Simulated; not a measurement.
# Fe2K2S4, r2SCAN: a self-consistent calculation at fixed positions

Program: an electronic-structure code (development build), plane waves with its own PAW datasets. The cell matches entry 1008338 of the Crystallography Open Database, at 0.989 times its volume per atom.

## Input

Lengths are in Å, energies in eV and positions fractional. Keys for the starting density, mixing and convergence are left out.

```yaml
crystal:
  lattice:
    - [3.52906549, 5.63086212, 0.0]
    - [3.52906549, -5.63086212, 0.0]
    - [2.11716032, 0.0, -4.93971527]
  atoms:
    - { symbol: Fe, position: [0.99668, 0.00332, 0.75] }
    - { symbol: Fe, position: [0.00332, 0.99668, 0.25] }
    - { symbol: K, position: [0.3572, 0.6428, 0.75] }
    - { symbol: K, position: [0.6428, 0.3572, 0.25] }
    - { symbol: S, position: [0.3058, 0.0862, 0.8932] }
    - { symbol: S, position: [0.9138, 0.6942, 0.6068] }
    - { symbol: S, position: [0.6942, 0.9138, 0.1068] }
    - { symbol: S, position: [0.0862, 0.3058, 0.3932] }
kpoints:
  mp_grid: { grid: [3, 3, 4], shift: [0.5, 0.5, 0.0] }
magnetization:
  spin_polarized: false
scf:
  occupations: { method: methfessel_paxton, width: 0.1665 }
  lower_state_search: "off"
hamiltonian:
  pseudopotentials: { kind: paw }
  xc: r2scan
basis:
  ecutwfc: 500
```

## Result

- Free energy: -15685.2747 eV per cell, -1960.6593 eV per atom (its zero depends on the PAW datasets)
- Energy extrapolated to zero smearing: -15685.2763 eV per cell
- Valence electrons: 74
- k-points at the start of the run: 14
- Spin: not polarised

Electrons near each atom are the smooth valence density's integral over a sphere (radii in Å: Fe 1.40, K 1.40, S 1.32). The spheres may overlap, only waves up to 11 Å⁻¹ are summed, and the values aren't ionic charges.

| Atom | Electrons |
|---|---|
| Fe 1 | 16.05 |
| Fe 2 | 16.05 |
| K 3 | 7.82 |
| K 4 | 7.82 |
| S 5 | 5.36 |
| S 6 | 5.36 |
| S 7 | 5.36 |
| S 8 | 5.36 |

Long-wave Fourier components of the smooth valence density, as its integral over the cell times exp(-iG·r), in electrons:

| h k l | d, Å | Re | Im |
|---|---|---|---|
| 1 -1 0 | 5.631 | 29.0 | 0.00 |
| 0 1 0 | 5.621 | 24.5 | 0.00 |
| 1 0 0 | 5.621 | 24.5 | 0.00 |
| 0 1 1 | 4.562 | -4.03 | 0.00 |
| 1 0 1 | 4.562 | 4.03 | 0.00 |
| 1 -1 1 | 3.713 | -3.97 | 0.00 |
| 1 -1 -1 | 3.713 | 3.97 | 0.00 |
| 1 -2 0 | 3.249 | 31.4 | 0.00 |
| 2 -1 0 | 3.249 | 31.4 | 0.00 |
| 1 1 0 | 3.244 | 25.4 | 0.00 |
| 0 1 -1 | 3.207 | 14.9 | 0.00 |
| 1 0 -1 | 3.207 | -14.9 | 0.00 |
| 1 -2 -1 | 3.000 | 1.90 | 0.00 |
| 2 -1 1 | 3.000 | -1.90 | 0.00 |

This state isn't known to be the ground state.
